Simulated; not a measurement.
# Ga3Hf, a composed functional: a self-consistent calculation at fixed positions

Program: an electronic-structure code (development build), plane waves with its own PAW datasets. The cell is a known structure type with other elements put in, then strained and with its atoms displaced. It was generated, and needn't be a real material.

## Input

Lengths are in Å, energies in eV and positions fractional. Keys for the starting density, mixing and convergence are left out.

```yaml
crystal:
  lattice:
    - [-0.054708, 3.918073, -0.16782]
    - [3.921714, -0.054708, 0.037422]
    - [1.889366, 2.129613, -4.747132]
  atoms:
    - { symbol: Ga, position: [0.478291, 0.421883, 0.010955] }
    - { symbol: Hf, position: [0.986033, 0.039337, 0.945331] }
    - { symbol: Ga, position: [0.712894, 0.240456, 0.486329] }
    - { symbol: Ga, position: [0.173962, 0.743848, 0.482968] }
kpoints:
  mp_grid: { grid: [3, 3, 3], shift: [0, 0, 0] }
magnetization:
  spin_polarized: false
scf:
  occupations: { method: fermi_dirac }
hamiltonian:
  pseudopotentials: { kind: paw }
  xc:
    exchange: pbe
    correlation: pbe
    exx: { coeff: 0.253, omega: 0.127 }
basis:
  ecutwfc: 420
```

## Result

The hybrid ran on the mesh above. Its free energy and density were then corrected to a 5×5×4 mesh, by adding the change that a PBE run showed between the two meshes.

- Free energy: -27072.9423 eV per cell, -6768.2356 eV per atom (its zero depends on the PAW datasets)
- Valence electrons: 65
- k-points at the start of the run: 14
- Spin: not polarised

Electrons near each atom are the smooth valence density's integral over a sphere (radii in Å: Ga 1.40, Hf 1.40). The spheres may overlap, only waves up to 11 Å⁻¹ are summed, and the values aren't ionic charges.

| Atom | Electrons |
|---|---|
| Ga 1 | 12.21 |
| Hf 2 | 24.00 |
| Ga 3 | 12.03 |
| Ga 4 | 12.04 |

Long-wave Fourier components of the smooth valence density, as its integral over the cell times exp(-iG·r), in electrons:

| h k l | d, Å | Re | Im |
|---|---|---|---|
| 0 0 1 | 4.669 | 9.43 | 4.43 |
| 1 0 1 | 3.717 | 5.38 | 6.36 |
| 0 1 0 | 3.637 | 10.2 | -9.49 |
| 0 1 1 | 3.592 | 10.1 | -2.25 |
| 1 0 0 | 3.500 | 11.4 | 1.16 |
| 1 -1 0 | 2.805 | 7.26 | -2.82 |
| 1 1 1 | 2.731 | 8.23 | -0.72 |
| 1 0 2 | 2.541 | 4.69 | 12.0 |
| 1 -1 1 | 2.486 | 33.8 | 12.4 |
| 0 1 -1 | 2.458 | 5.17 | -12.6 |
| 0 1 2 | 2.417 | 5.58 | 3.39 |
| 1 1 2 | 2.407 | 32.6 | 19.9 |
| 1 0 -1 | 2.340 | 4.38 | -5.58 |
| 0 0 2 | 2.334 | 34.0 | 10.9 |

This state isn't known to be the ground state.
